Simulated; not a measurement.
# EuS2Al, a composed functional: a self-consistent calculation at fixed positions

Program: an electronic-structure code (development build), plane waves with its own PAW datasets. The cell is a known structure type with other elements put in, then strained and with its atoms displaced. It was generated, and needn't be a real material.

## Input

Lengths are in Å, energies in eV and positions fractional. Keys for the starting density, mixing and convergence are left out.

```yaml
crystal:
  lattice:
    - [1.798736, 3.121557, -0.062137]
    - [-1.920208, 3.191689, -0.069722]
    - [-1.865692, 0.94649, 6.93393]
  atoms:
    - { symbol: Eu, position: [0.496374, 0.009928, 0.518901], spin: 7.0 }
    - { symbol: S, position: [0.200051, 0.511766, 0.713409] }
    - { symbol: S, position: [0.74445, 0.530711, 0.327462] }
    - { symbol: Al, position: [0.938846, 0.03617, 0.975219] }
kpoints:
  mp_grid: { grid: [4, 4, 2], shift: [0, 0, 0] }
magnetization:
  spin_polarized: true
scf:
  occupations: { method: fermi_dirac, width: 0.1047 }
hamiltonian:
  pseudopotentials: { kind: paw }
  xc:
    exchange: pbe
    correlation: pbe
    exx: { coeff: 0.227, omega: 0.153 }
basis:
  ecutwfc: 420
```

## Result

The hybrid ran on the mesh above. Its free energy and density were then corrected to a 6×6×3 mesh, by adding the change that a PBE run showed between the two meshes.

- Free energy: -11112.9272 eV per cell, -2778.2318 eV per atom (its zero depends on the PAW datasets)
- Valence electrons: 32
- k-points at the start of the run: 20
- Spin: collinear
- Total spin moment of the cell: about 6.0 μB

Electrons near each atom are the smooth valence density's integral over a sphere (radii in Å: Eu 1.40, S 1.32, Al 1.40). The spheres may overlap, only waves up to 11 Å⁻¹ are summed, and the values aren't ionic charges. The spin moments are the program's own, from other spheres that don't overlap.

| Atom | Electrons | Spin moment, μB |
|---|---|---|
| Eu 1 | 15.23 | 6.01 |
| S 2 | 5.66 | -0.04 |
| S 3 | 5.61 | -0.07 |
| Al 4 | 1.65 | -0.02 |

Long-wave Fourier components of the smooth valence density, as its integral over the cell times exp(-iG·r), in electrons:

| h k l | d, Å | Re | Im |
|---|---|---|---|
| 0 0 1 | 6.955 | -16.3 | 2.48 |
| 0 0 2 | 3.478 | 6.48 | -1.06 |
| 0 1 1 | 3.206 | -7.01 | 1.15 |
| 1 1 0 | 3.137 | -10.6 | 0.42 |
| 0 1 0 | 3.130 | 4.75 | 0.03 |
| 1 0 0 | 3.107 | -8.60 | 0.11 |
| 1 0 -1 | 3.031 | 4.98 | -0.14 |
| 1 1 1 | 2.984 | 5.38 | -0.99 |
| 1 1 -1 | 2.749 | 13.6 | 1.51 |
| 0 1 2 | 2.733 | 11.6 | -3.82 |
| 1 0 1 | 2.675 | 12.5 | -0.59 |
| 0 1 -1 | 2.597 | -6.87 | -0.54 |
| 1 0 -2 | 2.536 | -5.76 | -1.17 |
| 1 1 2 | 2.467 | -4.67 | 1.56 |

This state isn't known to be the ground state.
